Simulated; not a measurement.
# Os2As2O8, r2SCAN: a self-consistent calculation at fixed positions

Program: an electronic-structure code (development build), plane waves with its own PAW datasets. The cell is a known structure type with other elements put in, at an estimated volume. It was generated, and needn't be a real material.

## Input

Lengths are in Å, energies in eV and positions fractional. Keys for the starting density, mixing and convergence are left out.

```yaml
crystal:
  lattice:
    - [-3.29292709, 3.29292709, 2.93120545]
    - [3.29292709, -3.29292709, 2.93120545]
    - [3.29292709, 3.29292709, -2.93120545]
  atoms:
    - { symbol: Os, position: [0.875, 0.125, 0.75] }
    - { symbol: Os, position: [0.125, 0.875, 0.25] }
    - { symbol: As, position: [0.625, 0.375, 0.25] }
    - { symbol: As, position: [0.375, 0.625, 0.75] }
    - { symbol: O, position: [0.27532, 0.20504, 0.07028] }
    - { symbol: O, position: [0.20504, 0.63476, 0.92972] }
    - { symbol: O, position: [0.63476, 0.20504, 0.42972] }
    - { symbol: O, position: [0.20504, 0.27532, 0.57028] }
    - { symbol: O, position: [0.72468, 0.79496, 0.92972] }
    - { symbol: O, position: [0.79496, 0.72468, 0.42972] }
    - { symbol: O, position: [0.36524, 0.79496, 0.57028] }
    - { symbol: O, position: [0.79496, 0.36524, 0.07028] }
kpoints:
  mp_grid: { grid: [4, 4, 4], shift: [0.5, 0.5, 0.5] }
magnetization:
  spin_polarized: false
scf:
  occupations: { method: gaussian, width: 0.0419 }
  lower_state_search: "off"
hamiltonian:
  pseudopotentials: { kind: paw }
  xc: r2scan
basis:
  ecutwfc: 500
```

## Result

- Free energy: -37052.4026 eV per cell, -3087.7002 eV per atom (its zero depends on the PAW datasets)
- Energy extrapolated to zero smearing: -37052.3972 eV per cell
- Valence electrons: 110
- k-points at the start of the run: 11
- Spin: not polarised

Electrons near each atom are the smooth valence density's integral over a sphere (radii in Å: Os 1.40, As 1.40, O 0.95). The spheres may overlap, only waves up to 11 Å⁻¹ are summed, and the values aren't ionic charges.

| Atom | Electrons |
|---|---|
| Os 1 | 14.59 |
| Os 2 | 14.59 |
| As 3 | 19.39 |
| As 4 | 19.39 |
| O 5 | 6.03 |
| O 6 | 6.03 |
| O 7 | 6.03 |
| O 8 | 6.03 |
| O 9 | 6.03 |
| O 10 | 6.03 |
| O 11 | 6.03 |
| O 12 | 6.03 |

Long-wave Fourier components of the smooth valence density, as its integral over the cell times exp(-iG·r), in electrons:

| h k l | d, Å | Re | Im |
|---|---|---|---|
| 0 1 0 | 4.379 | -2.67 | 0.00 |
| 0 1 -1 | 4.379 | 2.67 | 0.00 |
| 1 0 0 | 4.379 | -2.67 | 0.00 |
| 1 0 -1 | 4.379 | -2.67 | 0.00 |
| 1 -1 1 | 3.293 | -47.0 | 0.00 |
| 1 -1 -1 | 3.293 | 47.0 | 0.00 |
| 0 1 1 | 2.632 | -11.3 | 0.00 |
| 0 1 -2 | 2.632 | 11.3 | 0.00 |
| 1 0 1 | 2.632 | 11.3 | 0.00 |
| 1 0 -2 | 2.632 | 11.3 | 0.00 |
| 1 -2 0 | 2.632 | 11.3 | 0.00 |
| 1 -2 1 | 2.632 | 11.3 | 0.00 |
| 2 -1 0 | 2.632 | 11.3 | 0.00 |
| 2 -1 -1 | 2.632 | -11.3 | 0.00 |

This state isn't known to be the ground state.
